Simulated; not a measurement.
# O3PdSr2, PBE: a self-consistent calculation at fixed positions

Program: an electronic-structure code (development build), plane waves with its own PAW datasets. The cell is strained, with displaced atoms. It was generated, and needn't be a real material.

## Input

Lengths are in Å, energies in eV and positions fractional. Keys for the starting density, mixing and convergence are left out.

```yaml
crystal:
  lattice:
    - [0.063828, 3.435872, 0.04401]
    - [3.885951, 0.071872, -0.077749]
    - [2.100215, 1.673991, -6.452594]
  atoms:
    - { symbol: O, position: [0.020994, 0.487382, 0.008269] }
    - { symbol: Pd, position: [0.009788, 0.087671, 0.013148] }
    - { symbol: O, position: [0.153854, 0.167766, 0.701605] }
    - { symbol: O, position: [0.837245, 0.852292, 0.320789] }
    - { symbol: Sr, position: [0.377816, 0.389195, 0.277979] }
    - { symbol: Sr, position: [0.646733, 0.653211, 0.700905] }
kpoints:
  mp_grid: { grid: [5, 5, 3], shift: [0.0, 0.5, 0.5] }
magnetization:
  spin_polarized: false
scf:
  occupations: { method: gaussian, width: 0.0251 }
  lower_state_search: "off"
hamiltonian:
  pseudopotentials: { kind: paw }
  xc: pbe
basis:
  ecutwfc: 420
```

## Result

- Free energy: -15764.3336 eV per cell, -2627.3889 eV per atom (its zero depends on the PAW datasets)
- Energy extrapolated to zero smearing: -15764.3336 eV per cell
- Valence electrons: 56
- k-points at the start of the run: 38
- Spin: not polarised

Electrons near each atom are the smooth valence density's integral over a sphere (radii in Å: O 0.95, Pd 1.40, Sr 1.40). The spheres may overlap, only waves up to 11 Å⁻¹ are summed, and the values aren't ionic charges.

| Atom | Electrons |
|---|---|
| O 1 | 6.19 |
| Pd 2 | 18.86 |
| O 3 | 5.65 |
| O 4 | 5.68 |
| Sr 5 | 8.22 |
| Sr 6 | 8.18 |

Long-wave Fourier components of the smooth valence density, as the integral over the cell of the density times exp(-iG·r), in electrons:

| h k l | d, Å | Re | Im |
|---|---|---|---|
| 0 0 1 | 6.430 | 13.7 | -1.58 |
| 0 1 1 | 3.758 | 5.14 | -8.40 |
| 0 1 0 | 3.675 | 4.10 | -6.63 |
| 1 0 0 | 3.339 | 15.3 | -0.70 |
| 1 0 1 | 3.296 | 16.4 | -2.80 |
| 0 0 2 | 3.215 | 0.85 | -2.72 |
| 0 1 2 | 2.937 | 4.17 | -5.62 |
| 0 1 -1 | 2.821 | 4.48 | -7.13 |
| 1 0 -1 | 2.715 | 13.7 | -1.97 |
| 1 0 2 | 2.646 | 13.4 | -1.97 |
| 1 1 1 | 2.621 | 19.6 | -8.10 |
| 1 -1 0 | 2.525 | 20.0 | 6.60 |
| 1 1 2 | 2.433 | -2.14 | -5.37 |
| 1 1 0 | 2.421 | 0.07 | -4.91 |

This state isn't known to be the ground state.
